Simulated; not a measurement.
# Li16Hg16, a composed functional: a self-consistent calculation at fixed positions

Program: an electronic-structure code (development build), plane waves with its own PAW datasets. The cell is strained, with displaced atoms. It was generated, and needn't be a real material.

## Input

Lengths are in Å, energies in eV and positions fractional. Keys for the starting density, mixing and convergence are left out.

```yaml
crystal:
  lattice:
    - [6.427185, -0.123766, -6.735149]
    - [0.010138, 6.676203, 3.501477]
    - [6.591379, 0.061944, 6.899342]
  atoms:
    - { symbol: Li, position: [0.994511, 0.001288, 0.995416] }
    - { symbol: Li, position: [0.253283, 0.002597, 0.258474] }
    - { symbol: Li, position: [0.005137, 0.998884, 0.501417] }
    - { symbol: Li, position: [0.125095, 0.50565, 0.369731] }
    - { symbol: Li, position: [0.496583, 0.006482, 0.49944] }
    - { symbol: Li, position: [0.250432, 0.004452, 0.751182] }
    - { symbol: Li, position: [0.384793, 0.515752, 0.618249] }
    - { symbol: Li, position: [0.129583, 0.506806, 0.87478] }
    - { symbol: Li, position: [0.744502, 0.009501, 0.749413] }
    - { symbol: Li, position: [0.502818, 0.998308, 0.008276] }
    - { symbol: Li, position: [0.627804, 0.500834, 0.871489] }
    - { symbol: Li, position: [0.382397, 0.507247, 0.121467] }
    - { symbol: Li, position: [0.749616, 0.993186, 0.25603] }
    - { symbol: Li, position: [0.870387, 0.493077, 0.122018] }
    - { symbol: Li, position: [0.635014, 0.503253, 0.378528] }
    - { symbol: Li, position: [0.879397, 0.510039, 0.617004] }
    - { symbol: Hg, position: [0.065816, 0.243729, 0.181588] }
    - { symbol: Hg, position: [0.310789, 0.248278, 0.439268] }
    - { symbol: Hg, position: [0.058814, 0.235338, 0.69944] }
    - { symbol: Hg, position: [0.185706, 0.742636, 0.566254] }
    - { symbol: Hg, position: [0.556446, 0.251715, 0.693426] }
    - { symbol: Hg, position: [0.309701, 0.25892, 0.940827] }
    - { symbol: Hg, position: [0.432403, 0.751454, 0.809029] }
    - { symbol: Hg, position: [0.191334, 0.753598, 0.057261] }
    - { symbol: Hg, position: [0.815096, 0.253251, 0.935589] }
    - { symbol: Hg, position: [0.556997, 0.250713, 0.18814] }
    - { symbol: Hg, position: [0.690018, 0.74977, 0.06629] }
    - { symbol: Hg, position: [0.444745, 0.747495, 0.317201] }
    - { symbol: Hg, position: [0.818904, 0.254541, 0.437108] }
    - { symbol: Hg, position: [0.935724, 0.742134, 0.308511] }
    - { symbol: Hg, position: [0.690835, 0.751278, 0.563533] }
    - { symbol: Hg, position: [0.945146, 0.747097, 0.81195] }
kpoints:
  mp_grid: { grid: [2, 3, 2], shift: [0.0, 0.0, 0.5] }
magnetization:
  spin_polarized: false
scf:
  occupations: { method: fermi_dirac, width: 0.0759 }
  lower_state_search: "off"
hamiltonian:
  pseudopotentials: { kind: paw }
  xc: { exchange: rpw86, correlation: none }
basis:
  ecutwfc: 420
```

## Result

- Free energy: -223447.5411 eV per cell, -6982.7357 eV per atom (its zero depends on the PAW datasets)
- Energy extrapolated to zero smearing: -223447.4384 eV per cell
- Valence electrons: 368
- k-points at the start of the run: 6
- Spin: not polarised

Electrons near each atom are the smooth valence density's integral over a sphere (radii in Å: Li 1.40, Hg 1.40). The spheres may overlap, only waves up to 11 Å⁻¹ are summed, and the values aren't ionic charges.

| Atom | Electrons |
|---|---|
| Li 1 | 2.73 |
| Li 2 | 2.69 |
| Li 3 | 2.69 |
| Li 4 | 2.67 |
| Li 5 | 2.68 |
| Li 6 | 2.73 |
| Li 7 | 2.71 |
| Li 8 | 2.75 |
| Li 9 | 2.67 |
| Li 10 | 2.68 |
| Li 11 | 2.68 |
| Li 12 | 2.70 |
| Li 13 | 2.69 |
| Li 14 | 2.69 |
| Li 15 | 2.71 |
| Li 16 | 2.70 |
| Hg 17 | 18.61 |
| Hg 18 | 18.61 |
| Hg 19 | 18.61 |
| Hg 20 | 18.62 |
| Hg 21 | 18.61 |
| Hg 22 | 18.61 |
| Hg 23 | 18.62 |
| Hg 24 | 18.61 |
| Hg 25 | 18.61 |
| Hg 26 | 18.62 |
| Hg 27 | 18.62 |
| Hg 28 | 18.62 |
| Hg 29 | 18.61 |
| Hg 30 | 18.62 |
| Hg 31 | 18.62 |
| Hg 32 | 18.62 |

Long-wave Fourier components of the smooth valence density, as its integral over the cell times exp(-iG·r), in electrons:

| h k l | d, Å | Re | Im |
|---|---|---|---|
| 0 0 1 | 8.934 | 1.94 | 1.78 |
| 1 0 0 | 8.703 | 1.29 | -1.77 |
| 0 1 0 | 6.628 | -1.23 | 0.54 |
| 0 1 1 | 6.520 | 0.09 | -1.86 |
| 1 0 1 | 6.508 | 4.38 | 0.13 |
| 1 -1 0 | 6.490 | 2.35 | -0.89 |
| 1 -1 -1 | 6.130 | 0.52 | 3.35 |
| 1 0 -1 | 5.993 | -0.83 | -3.58 |
| 1 -1 1 | 4.667 | 0.06 | -2.17 |
| 1 1 1 | 4.621 | 0.08 | 5.59 |
| 0 1 -1 | 4.610 | 0.03 | -3.47 |
| 1 1 0 | 4.555 | -0.16 | -1.48 |
| 0 1 2 | 4.502 | 0.42 | -2.22 |
| 0 0 2 | 4.467 | -1.70 | 0.95 |

This state isn't known to be the ground state.
